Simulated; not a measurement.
# O, a composed functional: a self-consistent calculation at fixed positions

Program: an electronic-structure code (development build), plane waves with its own PAW datasets. The system is an isolated atom, molecule or cluster in a periodic box.

## Input

Lengths are in Å, energies in eV and positions fractional. Keys for the starting density, mixing and convergence are left out.

```yaml
crystal:
  lattice:
    - [11.801283, 0.0, 0.0]
    - [0.0, 11.458506, 0.0]
    - [0.0, 0.0, 10.903379]
  atoms:
    - { symbol: O, position: [0.313787, 0.465733, 0.631607] }
kpoints:
  mp_grid: { grid: [1, 1, 1], shift: [0.0, 0.0, 0.0] }
magnetization:
  spin_polarized: false
scf:
  occupations: { method: methfessel_paxton, width: 0.0354 }
  lower_state_search: "off"
hamiltonian:
  pseudopotentials: { kind: paw }
  xc: { exchange: { b88: 0.52, pbe: 0.48 }, correlation: pbe }
basis:
  ecutwfc: 420
```

## Result

- Free energy: -560.6736 eV per cell, -560.6736 eV per atom (its zero depends on the PAW datasets)
- Energy extrapolated to zero smearing: -560.6670 eV per cell
- Valence electrons: 6
- k-points at the start of the run: 1
- Spin: not polarised

Electrons near each atom are the smooth valence density's integral over a sphere (radii in Å: O 0.95). The spheres may overlap, only waves up to 11 Å⁻¹ are summed, and the values aren't ionic charges.

| Atom | Electrons |
|---|---|
| O 1 | 5.01 |

Long-wave Fourier components of the smooth valence density, as its integral over the cell times exp(-iG·r), in electrons:

| h k l | d, Å | Re | Im |
|---|---|---|---|
| 1 0 0 | 11.801 | -2.28 | -5.39 |
| 0 1 0 | 11.459 | -5.71 | -1.25 |
| 0 0 1 | 10.903 | -3.94 | 4.28 |
| 1 1 0 | 8.221 | 1.05 | 5.60 |
| 1 -1 0 | 8.221 | 3.29 | 4.65 |
| 1 0 1 | 8.008 | 5.35 | 1.91 |
| 1 0 -1 | 8.008 | -2.35 | 5.17 |
| 0 1 1 | 7.899 | 4.64 | -3.26 |
| 0 1 -1 | 7.899 | 2.86 | 4.90 |
| 1 1 1 | 6.564 | -4.69 | -2.93 |
| 1 1 -1 | 6.564 | 3.31 | -4.43 |
| 1 -1 1 | 6.564 | -5.49 | -0.70 |
| 1 -1 -1 | 6.564 | 1.16 | -5.41 |
| 2 0 0 | 5.901 | -3.78 | 3.90 |

This state isn't known to be the ground state.
